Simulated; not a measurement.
# Ni4CdHo, a composed functional: a self-consistent calculation at fixed positions

Program: an electronic-structure code (development build), plane waves with its own PAW datasets. The cell is a known structure type with other elements put in, at an estimated volume. It was generated, and needn't be a real material.

## Input

Lengths are in Å, energies in eV and positions fractional. Keys for the starting density, mixing and convergence are left out.

```yaml
crystal:
  lattice:
    - [0.0, 3.53104777, 3.53104777]
    - [3.53104777, 0.0, 3.53104777]
    - [3.53104777, 3.53104777, 0.0]
  atoms:
    - { symbol: Ni, position: [0.37423, 0.37423, 0.37423] }
    - { symbol: Ni, position: [0.87731, 0.37423, 0.37423] }
    - { symbol: Ni, position: [0.37423, 0.37423, 0.87731] }
    - { symbol: Ni, position: [0.37423, 0.87731, 0.37423] }
    - { symbol: Cd, position: [0.0, 0.0, 0.0] }
    - { symbol: Ho, position: [0.75, 0.75, 0.75] }
kpoints:
  mp_grid: { grid: [5, 5, 5], shift: [0.0, 0.0, 0.0] }
magnetization:
  spin_polarized: false
scf:
  occupations: { method: fermi_dirac }
  lower_state_search: "off"
hamiltonian:
  pseudopotentials: { kind: paw }
  xc:
    exchange: { pbe: { weight: 1.0, kappa: 1.12, mu: 0.2326 } }
    correlation: lyp
basis:
  ecutwfc: 420
```

## Result

- Free energy: -42993.0493 eV per cell, -7165.5082 eV per atom (its zero depends on the PAW datasets)
- Energy extrapolated to zero smearing: -42992.6142 eV per cell
- Valence electrons: 113
- k-points at the start of the run: 10
- Spin: not polarised

Electrons near each atom are the smooth valence density's integral over a sphere (radii in Å: Ni 1.38, Cd 1.40, Ho 1.40). The spheres may overlap, only waves up to 11 Å⁻¹ are summed, and the values aren't ionic charges.

| Atom | Electrons |
|---|---|
| Ni 1 | 17.76 |
| Ni 2 | 17.76 |
| Ni 3 | 17.76 |
| Ni 4 | 17.76 |
| Cd 5 | 18.77 |
| Ho 6 | 18.98 |

Long-wave Fourier components of the smooth valence density, as its integral over the cell times exp(-iG·r), in electrons:

| h k l | d, Å | Re | Im |
|---|---|---|---|
| 0 0 1 | 4.077 | -5.53 | -5.87 |
| 0 1 0 | 4.077 | -5.53 | -5.87 |
| 1 0 0 | 4.077 | -5.53 | -5.87 |
| 1 1 1 | 4.077 | -5.53 | 5.87 |
| 0 1 1 | 3.531 | -0.73 | 0.00 |
| 1 0 1 | 3.531 | -0.73 | 0.00 |
| 1 1 0 | 3.531 | -0.73 | 0.00 |
| 0 1 -1 | 2.497 | 23.4 | 0.00 |
| 1 0 -1 | 2.497 | 23.4 | 0.00 |
| 1 1 2 | 2.497 | 23.4 | 0.00 |
| 1 2 1 | 2.497 | 23.4 | 0.00 |
| 1 -1 0 | 2.497 | 23.4 | 0.00 |
| 2 1 1 | 2.497 | 23.4 | 0.00 |
| 0 1 2 | 2.129 | 25.6 | -25.6 |

This state isn't known to be the ground state.
